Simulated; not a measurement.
# Cu2Si2Lu2, a composed functional: a self-consistent calculation at fixed positions

Program: an electronic-structure code (development build), plane waves with its own PAW datasets. The cell is a known structure type with other elements put in, at an estimated volume. It was generated, and needn't be a real material.

## Input

Lengths are in Å, energies in eV and positions fractional. Keys for the starting density, mixing and convergence are left out.

```yaml
crystal:
  lattice:
    - [4.092305, 0.0, 0.0]
    - [-2.046152, 3.544042, 0.0]
    - [0.0, 0.0, 7.715189]
  atoms:
    - { symbol: Cu, position: [0.3333, 0.6667, 0.75] }
    - { symbol: Cu, position: [0.6666, 0.3333, 0.25] }
    - { symbol: Si, position: [0.3333, 0.6667, 0.25] }
    - { symbol: Si, position: [0.6666, 0.3333, 0.75] }
    - { symbol: Lu, position: [0.0, 0.0, 0.0] }
    - { symbol: Lu, position: [0.0, 0.0, 0.5] }
kpoints:
  mp_grid: { grid: [5, 5, 3], shift: [0.0, 0.0, 0.5] }
magnetization:
  spin_polarized: false
scf:
  occupations: { method: cold, width: 0.1279 }
  lower_state_search: "off"
hamiltonian:
  pseudopotentials: { kind: paw }
  xc:
    exchange: { pbe: { weight: 1.0, kappa: 0.852, mu: 0.2275 } }
    correlation: lda
basis:
  ecutwfc: 420
```

## Result

- Free energy: -44283.6752 eV per cell, -7380.6125 eV per atom (its zero depends on the PAW datasets)
- Energy extrapolated to zero smearing: -44283.6694 eV per cell
- Valence electrons: 96
- k-points at the start of the run: 18
- Spin: not polarised

Electrons near each atom are the smooth valence density's integral over a sphere (radii in Å: Cu 1.40, Si 1.40, Lu 1.40). The spheres may overlap, only waves up to 11 Å⁻¹ are summed, and the values aren't ionic charges.

| Atom | Electrons |
|---|---|
| Cu 1 | 18.81 |
| Cu 2 | 18.81 |
| Si 3 | 3.54 |
| Si 4 | 3.54 |
| Lu 5 | 22.79 |
| Lu 6 | 22.79 |

Long-wave Fourier components of the smooth valence density, as its integral over the cell times exp(-iG·r), in electrons:

| h k l | d, Å | Re | Im |
|---|---|---|---|
| 0 0 2 | 3.858 | 2.84 | 0.00 |
| 0 1 0 | 3.544 | 20.1 | 0.00 |
| 1 0 0 | 3.544 | 20.1 | -0.01 |
| 1 -1 0 | 3.544 | 20.1 | -0.01 |
| 0 1 1 | 3.220 | -23.7 | 0.00 |
| 0 1 -1 | 3.220 | 23.7 | 0.00 |
| 1 -1 1 | 3.220 | -23.6 | -0.01 |
| 1 -1 -1 | 3.220 | 23.6 | 0.01 |
| 1 0 1 | 3.220 | 23.6 | 0.01 |
| 1 0 -1 | 3.220 | -23.6 | -0.01 |
| 0 1 2 | 2.610 | 45.7 | 0.00 |
| 0 1 -2 | 2.610 | 45.7 | 0.00 |
| 1 0 2 | 2.610 | 45.7 | 0.00 |
| 1 0 -2 | 2.610 | 45.7 | 0.00 |

This state isn't known to be the ground state.
